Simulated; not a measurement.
# InLi2Au, a composed functional: a self-consistent calculation at fixed positions

Program: an electronic-structure code (development build), plane waves with its own PAW datasets. The cell matches entry 1510190 of the Crystallography Open Database, at 1.041 times its volume per atom.

## Input

Lengths are in Å, energies in eV and positions fractional. Keys for the starting density, mixing and convergence are left out.

```yaml
crystal:
  lattice:
    - [0.0, 3.276797, 3.276797]
    - [3.276797, 0.0, 3.276797]
    - [3.276797, 3.276797, 0.0]
  atoms:
    - { symbol: In, position: [0.0, 0.0, 0.0] }
    - { symbol: Li, position: [0.25, 0.25, 0.25] }
    - { symbol: Au, position: [0.75, 0.75, 0.75] }
    - { symbol: Li, position: [0.5, 0.5, 0.5] }
kpoints:
  mp_grid: { grid: [5, 5, 5], shift: [0.0, 0.0, 0.0] }
magnetization:
  spin_polarized: false
scf:
  occupations: { method: tetrahedron }
  lower_state_search: "off"
hamiltonian:
  pseudopotentials: { kind: paw }
  xc: { exchange: r2scan, correlation: pbe }
basis:
  ecutwfc: 500
```

## Result

- Free energy: -19185.3484 eV per cell, -4796.3371 eV per atom (its zero depends on the PAW datasets)
- Valence electrons: 38
- k-points at the start of the run: 10
- Spin: not polarised

Electrons near each atom are the smooth valence density's integral over a sphere (radii in Å: In 1.40, Li 1.40, Au 1.40). The spheres may overlap, only waves up to 11 Å⁻¹ are summed, and the values aren't ionic charges.

| Atom | Electrons |
|---|---|
| In 1 | 11.50 |
| Li 2 | 2.64 |
| Au 3 | 17.88 |
| Li 4 | 2.68 |

Long-wave Fourier components of the smooth valence density, as its integral over the cell times exp(-iG·r), in electrons:

| h k l | d, Å | Re | Im |
|---|---|---|---|
| 0 0 1 | 3.784 | 6.91 | 11.9 |
| 0 1 0 | 3.784 | 6.91 | 11.9 |
| 1 0 0 | 3.784 | 6.91 | 11.9 |
| 1 1 1 | 3.784 | 6.91 | -11.9 |
| 0 1 1 | 3.277 | -4.47 | 0.00 |
| 1 0 1 | 3.277 | -4.47 | 0.00 |
| 1 1 0 | 3.277 | -4.47 | 0.00 |
| 0 1 -1 | 2.317 | 17.7 | 0.00 |
| 1 0 -1 | 2.317 | 17.7 | 0.00 |
| 1 1 2 | 2.317 | 17.7 | 0.00 |
| 1 2 1 | 2.317 | 17.7 | 0.00 |
| 1 -1 0 | 2.317 | 17.7 | 0.00 |
| 2 1 1 | 2.317 | 17.7 | 0.00 |
| 0 1 2 | 1.976 | 3.19 | -5.38 |

This state isn't known to be the ground state.
